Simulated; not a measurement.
# TmBi2O4I, PBE: a self-consistent calculation at fixed positions

Program: an electronic-structure code (development build), plane waves with its own PAW datasets. The cell is a known structure type with other elements put in, then strained and with its atoms displaced. It was generated, and needn't be a real material.

## Input

Lengths are in Å, energies in eV and positions fractional. Keys for the starting density, mixing and convergence are left out.

```yaml
crystal:
  lattice:
    - [3.82217, -0.006367, -0.028508]
    - [-0.006367, 3.842597, 0.016844]
    - [-0.069555, 0.041096, 9.467024]
  atoms:
    - { symbol: Tm, position: [0.97857, 0.004039, 0.99512] }
    - { symbol: Bi, position: [0.601553, 0.50207, 0.750774] }
    - { symbol: Bi, position: [0.485852, 0.48511, 0.239758] }
    - { symbol: O, position: [0.487784, 0.026745, 0.856752] }
    - { symbol: O, position: [0.973234, 0.554302, 0.857785] }
    - { symbol: O, position: [0.511927, 0.027212, 0.144315] }
    - { symbol: O, position: [0.91706, 0.478158, 0.151106] }
    - { symbol: I, position: [0.020972, 0.943832, 0.499252] }
kpoints:
  mp_grid: { grid: [5, 5, 2], shift: [0.5, 0.0, 0.0] }
magnetization:
  spin_polarized: true
  magnetic_field: 2.09
scf:
  occupations: { method: fermi_dirac }
hamiltonian:
  pseudopotentials: { kind: paw }
  xc: pbe
basis:
  ecutwfc: 420
```

## Result

- Free energy: -47487.4487 eV per cell, -5935.9311 eV per atom (its zero depends on the PAW datasets)
- Energy extrapolated to zero smearing: -47487.3543 eV per cell
- Valence electrons: 94
- k-points at the start of the run: 26
- Spin: collinear
- Total spin moment of the cell: about 1.9 μB

Electrons near each atom are the smooth valence density's integral over a sphere (radii in Å: Tm 1.40, Bi 1.40, O 0.95, I 1.40). The spheres may overlap, only waves up to 11 Å⁻¹ are summed, and the values aren't ionic charges. The spin moments are the program's own, from other spheres that don't overlap.

| Atom | Electrons | Spin moment, μB |
|---|---|---|
| Tm 1 | 20.95 | 1.74 |
| Bi 2 | 13.46 | 0.00 |
| Bi 3 | 13.30 | 0.00 |
| O 4 | 5.74 | 0.03 |
| O 5 | 5.98 | 0.01 |
| O 6 | 5.79 | 0.04 |
| O 7 | 5.86 | 0.02 |
| I 8 | 15.13 | 0.02 |

Long-wave Fourier components of the smooth valence density, as its integral over the cell times exp(-iG·r), in electrons:

| h k l | d, Å | Re | Im |
|---|---|---|---|
| 0 0 1 | 9.466 | 21.0 | 0.39 |
| 0 0 2 | 4.733 | 5.10 | 0.15 |
| 0 1 0 | 3.842 | 9.95 | 2.29 |
| 1 0 0 | 3.822 | 11.3 | 8.97 |
| 0 1 1 | 3.571 | 3.27 | -4.15 |
| 1 0 -1 | 3.562 | 8.85 | 3.31 |
| 0 1 -1 | 3.550 | 8.85 | -5.66 |
| 1 0 1 | 3.526 | 0.16 | 8.24 |
| 0 0 3 | 3.155 | -13.2 | 2.06 |
| 0 1 2 | 2.996 | 38.9 | 5.93 |
| 1 0 -2 | 2.995 | 37.7 | -6.54 |
| 0 1 -2 | 2.970 | 43.0 | 1.81 |
| 1 0 2 | 2.952 | 40.9 | -1.24 |
| 1 -1 0 | 2.714 | 19.5 | -11.1 |

This state isn't known to be the ground state. An open f shell has many self-consistent states, and a run often ends in a higher one.
